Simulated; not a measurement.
# MgSnNi2, PBEsol: a self-consistent calculation at fixed positions

Program: an electronic-structure code (development build), plane waves with its own PAW datasets. The cell matches entry 1522736 of the Crystallography Open Database, at 1.020 times its volume per atom.

## Input

Lengths are in Å, energies in eV and positions fractional. Keys for the starting density, mixing and convergence are left out.

```yaml
crystal:
  lattice:
    - [0.0, 3.06874, 3.06874]
    - [3.06874, 0.0, 3.06874]
    - [3.06874, 3.06874, 0.0]
  atoms:
    - { symbol: Mg, position: [0.5, 0.5, 0.5] }
    - { symbol: Sn, position: [0.0, 0.0, 0.0] }
    - { symbol: Ni, position: [0.25, 0.25, 0.25] }
    - { symbol: Ni, position: [0.75, 0.75, 0.75] }
kpoints:
  mp_grid: { grid: [5, 5, 5], shift: [0.0, 0.0, 0.0] }
magnetization:
  spin_polarized: false
scf:
  occupations: { method: fermi_dirac }
  lower_state_search: "off"
hamiltonian:
  pseudopotentials: { kind: paw }
  xc: pbesol
basis:
  ecutwfc: 420
```

## Result

- Free energy: -19472.9512 eV per cell, -4868.2378 eV per atom (its zero depends on the PAW datasets)
- Energy extrapolated to zero smearing: -19472.9143 eV per cell
- Valence electrons: 60
- k-points at the start of the run: 10
- Spin: not polarised

Electrons near each atom are the smooth valence density's integral over a sphere (radii in Å: Mg 1.40, Sn 1.40, Ni 1.38). The spheres may overlap, only waves up to 11 Å⁻¹ are summed, and the values aren't ionic charges.

| Atom | Electrons |
|---|---|
| Mg 1 | 9.33 |
| Sn 2 | 12.54 |
| Ni 3 | 17.65 |
| Ni 4 | 17.65 |

Long-wave Fourier components of the smooth valence density, as its integral over the cell times exp(-iG·r), in electrons:

| h k l | d, Å | Re | Im |
|---|---|---|---|
| 0 0 1 | 3.543 | 1.64 | 0.00 |
| 0 1 0 | 3.543 | 1.64 | 0.00 |
| 1 0 0 | 3.543 | 1.64 | 0.00 |
| 1 1 1 | 3.543 | 1.64 | 0.00 |
| 0 1 1 | 3.069 | -12.1 | 0.00 |
| 1 0 1 | 3.069 | -12.1 | 0.00 |
| 1 1 0 | 3.069 | -12.1 | 0.00 |
| 0 1 -1 | 2.170 | 34.1 | 0.00 |
| 1 0 -1 | 2.170 | 34.1 | 0.00 |
| 1 1 2 | 2.170 | 34.1 | 0.00 |
| 1 -1 0 | 2.170 | 34.1 | 0.00 |
| 1 2 1 | 2.170 | 34.1 | 0.00 |
| 2 1 1 | 2.170 | 34.1 | 0.00 |
| 0 1 2 | 1.851 | -0.80 | 0.00 |

This state isn't known to be the ground state.
